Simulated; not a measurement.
# YRbS2, LC-ωPBE: a self-consistent calculation at fixed positions

Program: an electronic-structure code (development build), plane waves with its own PAW datasets. The cell is strained, with displaced atoms. It was generated, and needn't be a real material.

## Input

Lengths are in Å, energies in eV and positions fractional. Keys for the starting density, mixing and convergence are left out.

```yaml
crystal:
  lattice:
    - [3.946163, 0.016591, 0.004902]
    - [-1.958713, 3.354065, -0.007512]
    - [-1.959069, 1.101497, 7.796657]
  atoms:
    - { symbol: "Y", position: [0.480543, 0.49036, 0.497863] }
    - { symbol: Rb, position: [0.967961, 0.986368, 0.011983] }
    - { symbol: S, position: [0.264132, 0.844114, 0.679162] }
    - { symbol: S, position: [0.75017, 0.179777, 0.310778] }
kpoints:
  mp_grid: { grid: [3, 3, 1], shift: [0, 0, 0] }
magnetization:
  spin_polarized: false
scf:
  occupations: { method: methfessel_paxton, width: 0.0385 }
hamiltonian:
  pseudopotentials: { kind: paw }
  xc: lc_wpbe
basis:
  ecutwfc: 420
```

## Result

The hybrid ran on the mesh above. Its free energy and density were then corrected to a 5×5×3 mesh, by adding the change that a PBE run showed between the two meshes.

- Free energy: -8931.5311 eV per cell, -2232.8828 eV per atom (its zero depends on the PAW datasets)
- Valence electrons: 32
- k-points at the start of the run: 5
- Spin: not polarised

Electrons near each atom are the smooth valence density's integral over a sphere (radii in Å: Y 1.40, Rb 1.40, S 1.32). The spheres may overlap, only waves up to 11 Å⁻¹ are summed, and the values aren't ionic charges.

| Atom | Electrons |
|---|---|
| Y 1 | 8.89 |
| Rb 2 | 7.48 |
| S 3 | 5.53 |
| S 4 | 5.52 |

Long-wave Fourier components of the smooth valence density, as the integral over the cell of the density times exp(-iG·r), in electrons:

| h k l | d, Å | Re | Im |
|---|---|---|---|
| 0 0 1 | 7.801 | -6.19 | -0.85 |
| 0 0 2 | 3.900 | 6.71 | -0.97 |
| 1 0 0 | 3.381 | -1.41 | 0.26 |
| 1 -1 -1 | 3.354 | -1.52 | 0.62 |
| 0 1 0 | 3.329 | 2.20 | -0.20 |
| 1 0 -1 | 3.279 | 4.52 | 2.34 |
| 1 -1 0 | 3.260 | 4.70 | 0.72 |
| 0 1 1 | 3.229 | 4.05 | 0.75 |
| 1 0 1 | 2.951 | 14.1 | 1.15 |
| 1 -1 -2 | 2.929 | 13.9 | 1.06 |
| 0 1 -1 | 2.919 | 12.0 | 0.54 |
| 1 0 -2 | 2.758 | 2.30 | 0.42 |
| 1 -1 1 | 2.751 | 2.55 | 0.03 |
| 0 1 2 | 2.727 | 0.39 | -0.66 |

This state isn't known to be the ground state.
